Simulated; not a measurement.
# Sn2Al2Ge3, a composed functional: a self-consistent calculation at fixed positions

Program: an electronic-structure code (development build), plane waves with its own PAW datasets. The cell is a known structure type with other elements put in, at an estimated volume. It was generated, and needn't be a real material.

## Input

Lengths are in Å, energies in eV and positions fractional. Keys for the starting density, mixing and convergence are left out.

```yaml
crystal:
  lattice:
    - [0.0, 0.0, 4.548464]
    - [4.107785, 0.0, 0.0]
    - [2.053893, 9.105667, -2.274232]
  atoms:
    - { symbol: Sn, position: [0.3584, 0.6416, 0.7168] }
    - { symbol: Sn, position: [0.6416, 0.3584, 0.2832] }
    - { symbol: Al, position: [0.4351, 0.0649, 0.8702] }
    - { symbol: Al, position: [0.5649, 0.9351, 0.1298] }
    - { symbol: Ge, position: [0.0, 0.5, 0.0] }
    - { symbol: Ge, position: [0.1832, 0.8168, 0.3664] }
    - { symbol: Ge, position: [0.8168, 0.1832, 0.6336] }
kpoints:
  mp_grid: { grid: [3, 3, 1], shift: [0, 0, 0] }
magnetization:
  spin_polarized: false
scf:
  occupations: { method: fermi_dirac, width: 0.0385 }
hamiltonian:
  pseudopotentials: { kind: paw }
  xc: { exchange: pbe, correlation: pbe, exx: { coeff: 0.397 } }
basis:
  ecutwfc: 420
```

## Result

The hybrid ran on the mesh above. Its free energy and density were then corrected to a 4×5×2 mesh, by adding the change that a PBE run showed between the two meshes.

- Free energy: -26020.0971 eV per cell, -3717.1567 eV per atom (its zero depends on the PAW datasets)
- Valence electrons: 76
- k-points at the start of the run: 5
- Spin: not polarised

Electrons near each atom are the smooth valence density's integral over a sphere (radii in Å: Sn 1.40, Al 1.40, Ge 1.40). The spheres may overlap, only waves up to 11 Å⁻¹ are summed, and the values aren't ionic charges.

| Atom | Electrons |
|---|---|
| Sn 1 | 12.39 |
| Sn 2 | 12.39 |
| Al 3 | 2.26 |
| Al 4 | 2.26 |
| Ge 5 | 12.36 |
| Ge 6 | 12.43 |
| Ge 7 | 12.43 |

Long-wave Fourier components of the smooth valence density, as its integral over the cell times exp(-iG·r), in electrons:

| h k l | d, Å | Re | Im |
|---|---|---|---|
| 0 0 1 | 9.106 | -6.40 | 0.00 |
| 0 0 2 | 4.553 | -10.7 | 0.00 |
| 1 0 0 | 4.413 | 4.81 | 0.00 |
| 1 0 -1 | 4.413 | 4.83 | 0.00 |
| 0 1 0 | 4.007 | -12.5 | 0.00 |
| 0 1 1 | 4.007 | -12.5 | 0.00 |
| 1 0 1 | 3.640 | 6.59 | 0.00 |
| 1 0 -2 | 3.640 | 6.57 | 0.00 |
| 0 1 -1 | 3.402 | -13.1 | 0.00 |
| 0 1 2 | 3.402 | -13.1 | 0.00 |
| 1 1 0 | 3.049 | 25.1 | 0.00 |
| 1 -1 -1 | 3.049 | 25.1 | 0.00 |
| 0 0 3 | 3.035 | 34.2 | 0.00 |
| 1 1 1 | 2.891 | -25.7 | 0.00 |

This state isn't known to be the ground state.
